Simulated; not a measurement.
# OMnBa3, a composed functional: a self-consistent calculation at fixed positions

Program: an electronic-structure code (development build), plane waves with its own PAW datasets. The cell is a known structure type with other elements put in, at an estimated volume. It was generated, and needn't be a real material.

## Input

Lengths are in Å, energies in eV and positions fractional. Keys for the starting density, mixing and convergence are left out.

```yaml
crystal:
  lattice:
    - [5.32336617, 0.0, 0.0]
    - [0.0, 5.32336617, 0.0]
    - [0.0, 0.0, 5.32336617]
  atoms:
    - { symbol: O, position: [0.5, 0.5, 0.5] }
    - { symbol: Mn, position: [0.0, 0.0, 0.0] }
    - { symbol: Ba, position: [0.0, 0.5, 0.5] }
    - { symbol: Ba, position: [0.5, 0.0, 0.5] }
    - { symbol: Ba, position: [0.5, 0.5, 0.0] }
kpoints:
  mp_grid: { grid: [4, 4, 4], shift: [0.0, 0.0, 0.0] }
magnetization:
  spin_polarized: false
scf:
  occupations: { method: cold, width: 0.1224 }
  lower_state_search: "off"
hamiltonian:
  pseudopotentials: { kind: paw }
  xc:
    exchange: { pbe: { weight: 1.0, kappa: 1.111, mu: 0.2388 } }
    correlation: pbesol
basis:
  ecutwfc: 420
```

## Result

- Free energy: -22438.6485 eV per cell, -4487.7297 eV per atom (its zero depends on the PAW datasets)
- Energy extrapolated to zero smearing: -22438.6454 eV per cell
- Valence electrons: 51
- k-points at the start of the run: 10
- Spin: not polarised

Electrons near each atom are the smooth valence density's integral over a sphere (radii in Å: O 0.95, Mn 1.40, Ba 1.40). The spheres may overlap, only waves up to 11 Å⁻¹ are summed, and the values aren't ionic charges.

| Atom | Electrons |
|---|---|
| O 1 | 5.66 |
| Mn 2 | 13.97 |
| Ba 3 | 7.44 |
| Ba 4 | 7.44 |
| Ba 5 | 7.44 |

Long-wave Fourier components of the smooth valence density, as its integral over the cell times exp(-iG·r), in electrons:

| h k l | d, Å | Re | Im |
|---|---|---|---|
| 0 0 1 | 5.323 | 0.90 | 0.00 |
| 0 1 0 | 5.323 | 0.90 | 0.00 |
| 1 0 0 | 5.323 | 0.90 | 0.00 |
| 0 1 1 | 3.764 | 12.1 | 0.00 |
| 0 1 -1 | 3.764 | 12.1 | 0.00 |
| 1 0 1 | 3.764 | 12.1 | 0.00 |
| 1 0 -1 | 3.764 | 12.1 | 0.00 |
| 1 1 0 | 3.764 | 12.1 | 0.00 |
| 1 -1 0 | 3.764 | 12.1 | 0.00 |
| 1 1 1 | 3.073 | 16.5 | 0.00 |
| 1 1 -1 | 3.073 | 16.5 | 0.00 |
| 1 -1 1 | 3.073 | 16.5 | 0.00 |
| 1 -1 -1 | 3.073 | 16.5 | 0.00 |
| 0 0 2 | 2.662 | 21.9 | 0.00 |

This state isn't known to be the ground state.
